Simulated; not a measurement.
# Ir4S4Sb4, r2SCAN: a self-consistent calculation at fixed positions

Program: an electronic-structure code (development build), plane waves with its own PAW datasets. The cell is a crystal's, with a point defect. It was generated, and needn't be a real material.

## Input

Lengths are in Å, energies in eV and positions fractional. Keys for the starting density, mixing and convergence are left out.

```yaml
crystal:
  lattice:
    - [6.172081, -0.029801, 0.042703]
    - [-0.029801, 6.178033, -0.094018]
    - [0.042703, -0.094018, 6.194831]
  atoms:
    - { symbol: Ir, position: [0.018509, 0.254439, 0.982708] }
    - { symbol: Ir, position: [0.019474, 0.74049, 0.518975] }
    - { symbol: Ir, position: [0.486893, 0.249397, 0.495616] }
    - { symbol: Ir, position: [0.511261, 0.739205, 0.001072] }
    - { symbol: S, position: [0.366833, 0.651256, 0.369444] }
    - { symbol: Sb, position: [0.630934, 0.398029, 0.847491] }
    - { symbol: Sb, position: [0.139788, 0.641206, 0.897148] }
    - { symbol: Sb, position: [0.868511, 0.336897, 0.391001] }
    - { symbol: S, position: [0.645132, 0.877434, 0.620557] }
    - { symbol: Sb, position: [0.373517, 0.153207, 0.140416] }
    - { symbol: S, position: [0.885149, 0.860433, 0.109526] }
    - { symbol: S, position: [0.126343, 0.104208, 0.612934] }
kpoints:
  mp_grid: { grid: [3, 3, 3], shift: [0.0, 0.0, 0.5] }
magnetization:
  spin_polarized: false
scf:
  occupations: { method: fermi_dirac }
  lower_state_search: "off"
hamiltonian:
  pseudopotentials: { kind: paw }
  xc: r2scan
basis:
  ecutwfc: 500
```

## Result

- Free energy: -77416.4283 eV per cell, -6451.3690 eV per atom (its zero depends on the PAW datasets)
- Energy extrapolated to zero smearing: -77416.3485 eV per cell
- Valence electrons: 152
- k-points at the start of the run: 14
- Spin: not polarised

Electrons near each atom are the smooth valence density's integral over a sphere (radii in Å: Ir 1.40, S 1.32, Sb 1.40). The spheres may overlap, only waves up to 11 Å⁻¹ are summed, and the values aren't ionic charges.

| Atom | Electrons |
|---|---|
| Ir 1 | 16.12 |
| Ir 2 | 16.01 |
| Ir 3 | 16.25 |
| Ir 4 | 16.18 |
| S 5 | 5.24 |
| Sb 6 | 13.44 |
| Sb 7 | 13.39 |
| Sb 8 | 13.20 |
| S 9 | 5.16 |
| Sb 10 | 13.42 |
| S 11 | 5.35 |
| S 12 | 5.44 |

Long-wave Fourier components of the smooth valence density, as the integral over the cell of the density times exp(-iG·r), in electrons:

| h k l | d, Å | Re | Im |
|---|---|---|---|
| 0 0 1 | 6.192 | 9.24 | 2.96 |
| 0 1 0 | 6.176 | -12.4 | -11.3 |
| 1 0 0 | 6.171 | -0.15 | -3.91 |
| 0 1 -1 | 4.441 | 5.77 | 13.9 |
| 1 0 1 | 4.401 | -8.77 | -4.86 |
| 1 -1 0 | 4.386 | -9.99 | -13.4 |
| 1 1 0 | 4.345 | 3.35 | 0.26 |
| 1 0 -1 | 4.342 | -2.78 | -10.6 |
| 0 1 1 | 4.308 | -13.1 | -4.26 |
| 1 -1 1 | 3.633 | 7.37 | 28.0 |
| 1 1 -1 | 3.577 | 2.65 | -36.5 |
| 1 1 1 | 3.537 | -8.33 | -14.5 |
| 1 -1 -1 | 3.528 | 3.67 | 27.0 |
| 0 0 2 | 3.096 | 41.0 | 12.1 |

This state isn't known to be the ground state.
